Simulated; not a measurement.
# Yb2O8Gd2, a composed functional: a self-consistent calculation at fixed positions

Program: an electronic-structure code (development build), plane waves with its own PAW datasets. The cell is a known structure type with other elements put in, at an estimated volume. It was generated, and needn't be a real material.

## Input

Lengths are in Å, energies in eV and positions fractional. Keys for the starting density, mixing and convergence are left out.

```yaml
crystal:
  lattice:
    - [5.59988649, 0.0, 0.0]
    - [0.0, 5.75671665, 0.0]
    - [-0.62947459, 0.0, 5.36653317]
  atoms:
    - { symbol: Yb, position: [0.25, 0.3086, 0.0] }
    - { symbol: Yb, position: [0.75, 0.6914, 0.0] }
    - { symbol: O, position: [0.4943, 0.4363, 0.2708] }
    - { symbol: O, position: [0.0057, 0.4363, 0.7292] }
    - { symbol: O, position: [0.5057, 0.5637, 0.7292] }
    - { symbol: O, position: [0.9943, 0.5637, 0.2708] }
    - { symbol: O, position: [0.1031, 0.0862, 0.2539] }
    - { symbol: O, position: [0.3969, 0.0862, 0.7461] }
    - { symbol: O, position: [0.8969, 0.9138, 0.7461] }
    - { symbol: O, position: [0.6031, 0.9138, 0.2539] }
    - { symbol: Gd, position: [0.25, 0.7651, 0.5] }
    - { symbol: Gd, position: [0.75, 0.2349, 0.5] }
kpoints:
  mp_grid: { grid: [3, 3, 4], shift: [0.5, 0.0, 0.0] }
magnetization:
  spin_polarized: false
scf:
  occupations: { method: fermi_dirac }
  lower_state_search: "off"
hamiltonian:
  pseudopotentials: { kind: paw }
  xc: { exchange: { slater: 0.26, b88: 0.74 }, correlation: pbe }
basis:
  ecutwfc: 420
```

## Result

- Free energy: -50536.6765 eV per cell, -4211.3897 eV per atom (its zero depends on the PAW datasets)
- Energy extrapolated to zero smearing: -50535.8415 eV per cell
- Valence electrons: 132
- k-points at the start of the run: 14
- Spin: not polarised

Electrons near each atom are the smooth valence density's integral over a sphere (radii in Å: Yb 1.40, O 0.95, Gd 1.40). The spheres may overlap, only waves up to 11 Å⁻¹ are summed, and the values aren't ionic charges.

| Atom | Electrons |
|---|---|
| Yb 1 | 22.49 |
| Yb 2 | 22.49 |
| O 3 | 5.64 |
| O 4 | 5.64 |
| O 5 | 5.64 |
| O 6 | 5.64 |
| O 7 | 5.50 |
| O 8 | 5.50 |
| O 9 | 5.50 |
| O 10 | 5.50 |
| Gd 11 | 15.89 |
| Gd 12 | 15.89 |

Long-wave Fourier components of the smooth valence density, as its integral over the cell times exp(-iG·r), in electrons:

| h k l | d, Å | Re | Im |
|---|---|---|---|
| 0 1 0 | 5.757 | -13.7 | 0.00 |
| 0 0 1 | 5.367 | 8.61 | 0.00 |
| 1 1 0 | 4.000 | -16.5 | 0.00 |
| 1 -1 0 | 4.000 | 16.5 | 0.00 |
| 0 1 1 | 3.925 | -13.8 | 0.00 |
| 0 1 -1 | 3.925 | -13.8 | 0.00 |
| 1 1 -1 | 3.344 | -54.4 | 0.00 |
| 1 -1 -1 | 3.344 | 54.4 | 0.00 |
| 1 1 1 | 3.086 | -52.4 | 0.00 |
| 1 -1 1 | 3.086 | 52.4 | 0.00 |
| 0 2 0 | 2.878 | -23.1 | 0.00 |
| 2 0 0 | 2.781 | -29.1 | 0.00 |
| 0 0 2 | 2.683 | 16.8 | 0.00 |
| 2 0 -1 | 2.596 | 0.69 | 0.00 |

This state isn't known to be the ground state.
